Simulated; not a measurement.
# Ru2LiO6Ag3SnMnF6, PBE: a self-consistent calculation at fixed positions

Program: an electronic-structure code (development build), plane waves with its own PAW datasets. The cell is a stack of two films. It was generated, and needn't be a real material.

## Input

Lengths are in Å, energies in eV and positions fractional. Keys for the starting density, mixing and convergence are left out.

```yaml
crystal:
  lattice:
    - [5.253746, -0.13932, 0.112221]
    - [-2.062116, -5.455984, -0.214112]
    - [0.203602, 0.286387, 9.671252]
  atoms:
    - { symbol: Ru, position: [0.003992, 0.531161, 0.260446] }
    - { symbol: Ru, position: [0.522403, 0.541613, 0.079911] }
    - { symbol: Li, position: [0.503881, 0.538836, 0.425873] }
    - { symbol: O, position: [0.106414, 0.370385, 0.420556] }
    - { symbol: O, position: [0.920662, 0.690971, 0.445379] }
    - { symbol: O, position: [0.626529, 0.363214, 0.240384] }
    - { symbol: O, position: [0.40191, 0.695543, 0.24513] }
    - { symbol: O, position: [0.903924, 0.685615, 0.093619] }
    - { symbol: O, position: [0.1176, 0.358119, 0.100754] }
    - { symbol: Ag, position: [0.511971, 0.035214, 0.257151] }
    - { symbol: Ag, position: [0.022292, 0.043072, 0.104628] }
    - { symbol: Ag, position: [0.994662, 0.01308, 0.425229] }
    - { symbol: Sn, position: [0.172851, 0.19292, 0.841653] }
    - { symbol: Mn, position: [0.478361, 0.814692, 0.627711] }
    - { symbol: F, position: [0.54704, 0.501289, 0.755509] }
    - { symbol: F, position: [0.959068, 0.606804, 0.588901] }
    - { symbol: F, position: [0.985193, 0.438912, 0.843431] }
    - { symbol: F, position: [0.788399, 0.877141, 0.907395] }
    - { symbol: F, position: [0.002379, 0.052795, 0.657619] }
    - { symbol: F, position: [0.338594, 0.943466, 0.821446] }
kpoints:
  mp_grid: { grid: [4, 3, 2], shift: [0.0, 0.0, 0.5] }
magnetization:
  spin_polarized: false
scf:
  occupations: { method: fermi_dirac }
  lower_state_search: "off"
hamiltonian:
  pseudopotentials: { kind: paw }
  xc: pbe
basis:
  ecutwfc: 420
```

## Result

- Free energy: -52888.8618 eV per cell, -2644.4431 eV per atom (its zero depends on the PAW datasets)
- Energy extrapolated to zero smearing: -52888.4505 eV per cell
- Valence electrons: 199
- k-points at the start of the run: 12
- Spin: not polarised

Electrons near each atom are the smooth valence density's integral over a sphere (radii in Å: Ru 1.40, Li 1.40, O 0.95, Ag 1.40, Sn 1.40, Mn 1.40, F 0.96). The spheres may overlap, only waves up to 11 Å⁻¹ are summed, and the values aren't ionic charges.

| Atom | Electrons |
|---|---|
| Ru 1 | 15.70 |
| Ru 2 | 15.25 |
| Li 3 | 3.10 |
| O 4 | 5.61 |
| O 5 | 5.72 |
| O 6 | 5.80 |
| O 7 | 5.78 |
| O 8 | 5.70 |
| O 9 | 5.87 |
| Ag 10 | 18.72 |
| Ag 11 | 18.84 |
| Ag 12 | 18.60 |
| Sn 13 | 12.44 |
| Mn 14 | 13.67 |
| F 15 | 6.59 |
| F 16 | 6.59 |
| F 17 | 6.66 |
| F 18 | 6.64 |
| F 19 | 6.72 |
| F 20 | 6.72 |

Long-wave Fourier components of the smooth valence density, as its integral over the cell times exp(-iG·r), in electrons:

| h k l | d, Å | Re | Im |
|---|---|---|---|
| 0 0 1 | 9.651 | 6.99 | -30.9 |
| 0 1 0 | 5.501 | 11.5 | 7.80 |
| 1 0 0 | 4.963 | 26.5 | -6.08 |
| 0 1 -1 | 4.911 | -3.88 | -16.6 |
| 0 0 2 | 4.825 | -21.9 | -8.32 |
| 0 1 1 | 4.657 | -11.9 | -8.76 |
| 1 -1 0 | 4.487 | 24.0 | 9.91 |
| 1 0 1 | 4.448 | 0.84 | -8.12 |
| 1 0 -1 | 4.380 | -13.6 | 3.36 |
| 1 -1 1 | 4.178 | 11.9 | 10.9 |
| 1 -1 -1 | 3.968 | 23.4 | -11.4 |
| 0 1 -2 | 3.744 | -13.9 | 1.95 |
| 0 1 2 | 3.522 | 18.3 | 15.5 |
| 1 0 2 | 3.493 | 32.3 | 19.9 |

This state isn't known to be the ground state.
